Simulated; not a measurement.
# Be2Li2P2, r2SCAN: a self-consistent calculation at fixed positions

Program: an electronic-structure code (development build), plane waves with its own PAW datasets. The cell is strained, with displaced atoms. It was generated, and needn't be a real material.

## Input

Lengths are in Å, energies in eV and positions fractional. Keys for the starting density, mixing and convergence are left out.

```yaml
crystal:
  lattice:
    - [3.533059, -0.069769, 0.010018]
    - [-0.069769, 3.487732, 0.025325]
    - [0.016707, 0.042234, 6.027515]
  atoms:
    - { symbol: Be, position: [0.962061, 0.005728, 0.008842] }
    - { symbol: Be, position: [0.461444, 0.505616, 0.003244] }
    - { symbol: Li, position: [0.442556, 0.974693, 0.659789] }
    - { symbol: Li, position: [0.935049, 0.592407, 0.378658] }
    - { symbol: P, position: [0.596868, 0.01277, 0.280087] }
    - { symbol: P, position: [0.998066, 0.498353, 0.806438] }
kpoints:
  mp_grid: { grid: [5, 5, 3], shift: [0.5, 0.0, 0.5] }
magnetization:
  spin_polarized: false
scf:
  occupations: { method: cold, width: 0.2201 }
  lower_state_search: "off"
hamiltonian:
  pseudopotentials: { kind: paw }
  xc: r2scan
basis:
  ecutwfc: 500
```

## Result

- Free energy: -2117.5622 eV per cell, -352.9270 eV per atom (its zero depends on the PAW datasets)
- Energy extrapolated to zero smearing: -2117.5644 eV per cell
- Valence electrons: 20
- k-points at the start of the run: 38
- Spin: not polarised

Electrons near each atom are the smooth valence density's integral over a sphere (radii in Å: Be 1.31, Li 1.40, P 1.39). The spheres may overlap, only waves up to 11 Å⁻¹ are summed, and the values aren't ionic charges.

| Atom | Electrons |
|---|---|
| Be 1 | 2.36 |
| Be 2 | 2.18 |
| Li 3 | 2.97 |
| Li 4 | 3.30 |
| P 5 | 4.77 |
| P 6 | 4.96 |

Long-wave Fourier components of the smooth valence density, as the integral over the cell of the density times exp(-iG·r), in electrons:

| h k l | d, Å | Re | Im |
|---|---|---|---|
| 0 0 1 | 6.027 | 0.33 | -0.01 |
| 1 0 0 | 3.531 | 0.46 | 1.59 |
| 0 1 0 | 3.485 | 0.30 | 1.24 |
| 1 0 1 | 3.055 | 2.95 | 0.33 |
| 1 0 -1 | 3.039 | -1.53 | -1.04 |
| 0 1 1 | 3.036 | -0.54 | -2.00 |
| 0 0 2 | 3.014 | -2.79 | 2.07 |
| 0 1 -1 | 2.998 | -1.19 | 0.11 |
| 1 -1 0 | 2.531 | -4.10 | -0.93 |
| 1 1 0 | 2.433 | -4.30 | 0.21 |
| 1 -1 -1 | 2.339 | 2.01 | 2.10 |
| 1 -1 1 | 2.329 | 1.50 | 0.30 |
| 1 0 2 | 2.299 | -0.57 | 2.96 |
| 0 1 2 | 2.296 | -1.51 | -3.13 |

This state isn't known to be the ground state.
